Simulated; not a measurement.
# Cs2AgAuBr6, r2SCAN: a self-consistent calculation at fixed positions

Program: an electronic-structure code (development build), plane waves with its own PAW datasets. The cell is a known structure type with other elements put in, then strained and with its atoms displaced. It was generated, and needn't be a real material.

## Input

Lengths are in Å, energies in eV and positions fractional. Keys for the starting density, mixing and convergence are left out.

```yaml
crystal:
  lattice:
    - [0.022632, 5.402122, 5.415087]
    - [5.453056, 0.067232, 5.370487]
    - [5.433133, 5.337599, 0.087155]
  atoms:
    - { symbol: Cs, position: [0.250384, 0.254106, 0.236736] }
    - { symbol: Cs, position: [0.75277, 0.742677, 0.748745] }
    - { symbol: Ag, position: [0.502062, 0.491767, 0.5025] }
    - { symbol: Au, position: [0.000128, 0.005734, 0.997512] }
    - { symbol: Br, position: [0.757191, 0.237629, 0.242347] }
    - { symbol: Br, position: [0.235035, 0.754389, 0.246449] }
    - { symbol: Br, position: [0.248207, 0.761009, 0.752698] }
    - { symbol: Br, position: [0.754017, 0.24017, 0.762747] }
    - { symbol: Br, position: [0.238952, 0.240085, 0.752037] }
    - { symbol: Br, position: [0.753569, 0.760353, 0.244255] }
kpoints:
  mp_grid: { grid: [3, 3, 3], shift: [0.0, 0.0, 0.5] }
magnetization:
  spin_polarized: false
scf:
  occupations: { method: fermi_dirac, width: 0.1174 }
  lower_state_search: "off"
hamiltonian:
  pseudopotentials: { kind: paw }
  xc: r2scan
basis:
  ecutwfc: 500
```

## Result

- Free energy: -48906.7770 eV per cell, -4890.6777 eV per atom (its zero depends on the PAW datasets)
- Energy extrapolated to zero smearing: -48906.7133 eV per cell
- Valence electrons: 98
- k-points at the start of the run: 14
- Spin: not polarised

Electrons near each atom are the smooth valence density's integral over a sphere (radii in Å: Cs 1.40, Ag 1.40, Au 1.40, Br 1.40). The spheres may overlap, only waves up to 11 Å⁻¹ are summed, and the values aren't ionic charges.

| Atom | Electrons |
|---|---|
| Cs 1 | 6.68 |
| Cs 2 | 6.68 |
| Ag 3 | 17.88 |
| Au 4 | 17.83 |
| Br 5 | 6.12 |
| Br 6 | 6.11 |
| Br 7 | 6.09 |
| Br 8 | 6.12 |
| Br 9 | 6.14 |
| Br 10 | 6.10 |

Long-wave Fourier components of the smooth valence density, as its integral over the cell times exp(-iG·r), in electrons:

| h k l | d, Å | Re | Im |
|---|---|---|---|
| 1 1 1 | 6.271 | 2.20 | -0.68 |
| 1 0 0 | 6.237 | 1.32 | 0.24 |
| 0 1 0 | 6.166 | 1.29 | -1.44 |
| 0 0 1 | 6.136 | 1.40 | 0.53 |
| 0 1 1 | 5.432 | 31.0 | -0.65 |
| 1 1 0 | 5.348 | 30.9 | 0.22 |
| 1 0 1 | 5.335 | 30.9 | -0.37 |
| 1 2 1 | 3.826 | 28.9 | 0.79 |
| 2 1 1 | 3.824 | 29.0 | -0.89 |
| 1 1 2 | 3.807 | 28.8 | 1.09 |
| 1 -1 0 | 3.805 | 28.8 | -0.40 |
| 1 0 -1 | 3.796 | 28.7 | 0.00 |
| 0 1 -1 | 3.731 | 28.4 | -0.39 |
| 1 2 2 | 3.280 | -0.70 | -1.29 |

This state isn't known to be the ground state.
